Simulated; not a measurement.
# La3Sn4Li4, PBE with spin-orbit coupling: a self-consistent calculation at fixed positions

Program: an electronic-structure code (development build), plane waves with its own PAW datasets. The cell is a known structure type with other elements put in, then strained and with its atoms displaced. It was generated, and needn't be a real material.

## Input

Lengths are in Å, energies in eV and positions fractional. Keys for the starting density, mixing and convergence are left out.

```yaml
crystal:
  lattice:
    - [-0.108929, 7.233087, -0.010992]
    - [4.731399, -0.070894, 0.043106]
    - [2.239586, 3.592987, -7.958302]
  atoms:
    - { symbol: La, position: [0.001417, 0.03976, 0.050412] }
    - { symbol: La, position: [0.356875, 0.913204, 0.290093] }
    - { symbol: La, position: [0.610012, 0.101293, 0.746571] }
    - { symbol: Sn, position: [0.667247, 0.468089, 0.994632] }
    - { symbol: Sn, position: [0.26756, 0.523791, 0.992021] }
    - { symbol: Sn, position: [0.212123, 0.071622, 0.626103] }
    - { symbol: Sn, position: [0.856512, 0.796474, 0.430535] }
    - { symbol: Li, position: [0.608814, 0.326015, 0.350793] }
    - { symbol: Li, position: [0.04868, 0.376689, 0.360919] }
    - { symbol: Li, position: [0.414746, 0.749417, 0.645463] }
    - { symbol: Li, position: [0.96887, 0.679598, 0.632487] }
kpoints:
  mp_grid: { grid: [3, 4, 3], shift: [0.0, 0.5, 0.0] }
magnetization:
  noncollinear: true
  spin_orbit: true
scf:
  occupations: { method: fermi_dirac, width: 0.139 }
hamiltonian:
  pseudopotentials: { kind: paw_fr }
  xc: pbe
basis:
  ecutwfc: 420
```

## Result

- Free energy: -43693.8253 eV per cell, -3972.1659 eV per atom (its zero depends on the PAW datasets)
- Energy extrapolated to zero smearing: -43693.6913 eV per cell
- Valence electrons: 101
- k-points at the start of the run: 18
- Spin: spinor wavefunctions, with every site's spin moment under 0.01 μB

Electrons near each atom are the smooth valence density's integral over a sphere (radii in Å: La 1.40, Sn 1.40, Li 1.40). The spheres may overlap, only waves up to 11 Å⁻¹ are summed, and the values aren't ionic charges.

| Atom | Electrons |
|---|---|
| La 1 | 8.29 |
| La 2 | 8.23 |
| La 3 | 8.20 |
| Sn 4 | 12.31 |
| Sn 5 | 12.47 |
| Sn 6 | 12.40 |
| Sn 7 | 12.47 |
| Li 8 | 2.65 |
| Li 9 | 2.85 |
| Li 10 | 3.18 |
| Li 11 | 3.13 |

Long-wave Fourier components of the smooth valence density, as the integral over the cell of the density times exp(-iG·r), in electrons:

| h k l | d, Å | Re | Im |
|---|---|---|---|
| 0 0 1 | 7.973 | 4.42 | 2.09 |
| 1 0 1 | 6.592 | -5.31 | -6.16 |
| 1 0 0 | 6.579 | 0.56 | -5.20 |
| 0 1 0 | 4.556 | 5.68 | 3.69 |
| 0 1 1 | 4.512 | -15.6 | -5.67 |
| 1 0 2 | 4.288 | -3.24 | 1.03 |
| 1 0 -1 | 4.277 | -10.9 | 3.94 |
| 1 -1 0 | 4.013 | 9.84 | -11.9 |
| 0 0 2 | 3.987 | 18.4 | -1.61 |
| 1 1 1 | 3.905 | 20.3 | 0.16 |
| 2 0 1 | 3.615 | 8.54 | -17.1 |
| 1 -1 1 | 3.609 | 0.15 | 9.20 |
| 0 1 -1 | 3.565 | -27.5 | -11.8 |
| 1 -1 -1 | 3.561 | -3.35 | 12.2 |

This state isn't known to be the ground state.
